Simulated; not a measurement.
# F6YCs2Na, PBE: a self-consistent calculation at fixed positions

Program: an electronic-structure code (development build), plane waves with its own PAW datasets. The cell is strained, with displaced atoms. It was generated, and needn't be a real material.

## Input

Lengths are in Å, energies in eV and positions fractional. Keys for the starting density, mixing and convergence are left out.

```yaml
crystal:
  lattice:
    - [0.095314, 4.353514, 4.452461]
    - [4.575927, -0.086814, 4.634589]
    - [4.63924, 4.598955, -0.150127]
  atoms:
    - { symbol: F, position: [0.753055, 0.261491, 0.239799] }
    - { symbol: F, position: [0.266713, 0.730869, 0.246411] }
    - { symbol: F, position: [0.258531, 0.736232, 0.748294] }
    - { symbol: F, position: [0.753038, 0.234187, 0.752777] }
    - { symbol: F, position: [0.250753, 0.25444, 0.736666] }
    - { symbol: F, position: [0.720945, 0.762678, 0.275811] }
    - { symbol: "Y", position: [0.007434, 0.997722, 0.006549] }
    - { symbol: Cs, position: [0.260709, 0.218504, 0.253355] }
    - { symbol: Cs, position: [0.741814, 0.755831, 0.748121] }
    - { symbol: Na, position: [0.486525, 0.512557, 0.508778] }
kpoints:
  mp_grid: { grid: [4, 4, 4], shift: [0.0, 0.0, 0.0] }
magnetization:
  spin_polarized: false
scf:
  occupations: { method: fermi_dirac }
  lower_state_search: "off"
hamiltonian:
  pseudopotentials: { kind: paw }
  xc: pbe
basis:
  ecutwfc: 420
```

## Result

- Free energy: -21542.5806 eV per cell, -2154.2581 eV per atom (its zero depends on the PAW datasets)
- Energy extrapolated to zero smearing: -21542.5806 eV per cell
- Valence electrons: 80
- k-points at the start of the run: 36
- Spin: not polarised

Electrons near each atom are the smooth valence density's integral over a sphere (radii in Å: F 0.96, Y 1.40, Cs 1.40, Na 1.40). The spheres may overlap, only waves up to 11 Å⁻¹ are summed, and the values aren't ionic charges.

| Atom | Electrons |
|---|---|
| F 1 | 6.69 |
| F 2 | 6.70 |
| F 3 | 6.69 |
| F 4 | 6.69 |
| F 5 | 6.68 |
| F 6 | 6.68 |
| Y 7 | 8.74 |
| Cs 8 | 6.71 |
| Cs 9 | 6.70 |
| Na 10 | 8.53 |

Long-wave Fourier components of the smooth valence density, as its integral over the cell times exp(-iG·r), in electrons:

| h k l | d, Å | Re | Im |
|---|---|---|---|
| 0 0 1 | 5.447 | -1.04 | 0.20 |
| 0 1 0 | 5.346 | 0.72 | 0.81 |
| 1 1 1 | 5.214 | -0.34 | -0.21 |
| 1 0 0 | 5.069 | -2.70 | -1.07 |
| 1 1 0 | 4.609 | 17.1 | -1.20 |
| 0 1 1 | 4.558 | 16.9 | -2.35 |
| 1 0 1 | 4.509 | 17.1 | 1.14 |
| 0 1 -1 | 3.347 | 8.32 | -0.67 |
| 1 1 2 | 3.264 | 7.76 | -2.57 |
| 1 2 1 | 3.255 | 7.75 | 2.14 |
| 1 0 -1 | 3.227 | 8.12 | -0.43 |
| 1 -1 0 | 3.150 | 7.35 | 4.27 |
| 2 1 1 | 3.112 | 7.36 | -1.18 |
| 1 1 -1 | 2.831 | 2.35 | -0.23 |

This state isn't known to be the ground state.
